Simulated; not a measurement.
# O10RbNb3Sr2, PBE: a self-consistent calculation at fixed positions

Program: an electronic-structure code (development build), plane waves with its own PAW datasets. The cell matches entry 1526803 of the Crystallography Open Database, at 1.000 times its volume per atom.

## Input

Lengths are in Å, energies in eV and positions fractional. Keys for the starting density, mixing and convergence are left out.

```yaml
crystal:
  lattice:
    - [3.8944, 0.0, 0.0]
    - [0.0, 3.8944, 0.0]
    - [0.0, 0.0, 15.271]
  atoms:
    - { symbol: O, position: [0.0, 0.5, 0.265], spin: 0.0 }
    - { symbol: O, position: [0.5, 0.0, 0.265], spin: 0.0 }
    - { symbol: O, position: [0.0, 0.5, 0.735], spin: 0.0 }
    - { symbol: O, position: [0.5, 0.0, 0.735], spin: 0.0 }
    - { symbol: O, position: [0.0, 0.0, 0.4], spin: 0.0 }
    - { symbol: O, position: [0.0, 0.0, 0.6], spin: 0.0 }
    - { symbol: Rb, position: [0.5, 0.5, 0.5], spin: 0.0 }
    - { symbol: O, position: [0.0, 0.5, 0.0], spin: 0.0 }
    - { symbol: O, position: [0.5, 0.0, 0.0], spin: 0.0 }
    - { symbol: Nb, position: [0.0, 0.0, 0.0], spin: 1.0 }
    - { symbol: Nb, position: [0.0, 0.0, 0.2887], spin: 1.0 }
    - { symbol: Nb, position: [0.0, 0.0, 0.7113], spin: 1.0 }
    - { symbol: Sr, position: [0.5, 0.5, 0.1461], spin: 0.0 }
    - { symbol: Sr, position: [0.5, 0.5, 0.8539], spin: 0.0 }
    - { symbol: O, position: [0.0, 0.0, 0.129], spin: 0.0 }
    - { symbol: O, position: [0.0, 0.0, 0.871], spin: 0.0 }
kpoints:
  mp_grid: { grid: [5, 5, 2], shift: [0.0, 0.0, 0.5] }
magnetization:
  spin_polarized: true
scf:
  occupations: { method: methfessel_paxton, width: 0.0115 }
hamiltonian:
  pseudopotentials: { kind: paw }
  xc: pbe
basis:
  ecutwfc: 420
```

## Result

- Free energy: -29706.6511 eV per cell, -1856.6657 eV per atom (its zero depends on the PAW datasets)
- Energy extrapolated to zero smearing: -29706.6511 eV per cell
- Valence electrons: 128
- k-points at the start of the run: 6
- Spin: collinear, with every site's spin moment under 0.01 μB

Electrons near each atom are the smooth valence density's integral over a sphere (radii in Å: O 0.95, Rb 1.40, Nb 1.40, Sr 1.40). The spheres may overlap, only waves up to 11 Å⁻¹ are summed, and the values aren't ionic charges.

| Atom | Electrons |
|---|---|
| O 1 | 5.80 |
| O 2 | 5.80 |
| O 3 | 5.80 |
| O 4 | 5.80 |
| O 5 | 5.80 |
| O 6 | 5.80 |
| Rb 7 | 7.44 |
| O 8 | 5.82 |
| O 9 | 5.82 |
| Nb 10 | 12.36 |
| Nb 11 | 12.56 |
| Nb 12 | 12.56 |
| Sr 13 | 8.05 |
| Sr 14 | 8.05 |
| O 15 | 5.71 |
| O 16 | 5.71 |

Long-wave Fourier components of the smooth valence density, as its integral over the cell times exp(-iG·r), in electrons:

| h k l | d, Å | Re | Im |
|---|---|---|---|
| 0 0 1 | 15.271 | 17.7 | 0.00 |
| 0 0 2 | 7.636 | -13.8 | 0.00 |
| 0 0 3 | 5.090 | 15.2 | 0.00 |
| 0 1 0 | 3.894 | 28.3 | 0.00 |
| 1 0 0 | 3.894 | 28.3 | 0.00 |
| 0 0 4 | 3.818 | 23.4 | 0.00 |
| 0 1 1 | 3.774 | 1.22 | 0.00 |
| 0 1 -1 | 3.774 | 1.22 | 0.00 |
| 1 0 1 | 3.774 | 1.22 | 0.00 |
| 1 0 -1 | 3.774 | 1.22 | 0.00 |
| 0 1 2 | 3.469 | -5.32 | 0.00 |
| 0 1 -2 | 3.469 | -5.32 | 0.00 |
| 1 0 2 | 3.469 | -5.32 | 0.00 |
| 1 0 -2 | 3.469 | -5.32 | 0.00 |

This state isn't known to be the ground state.
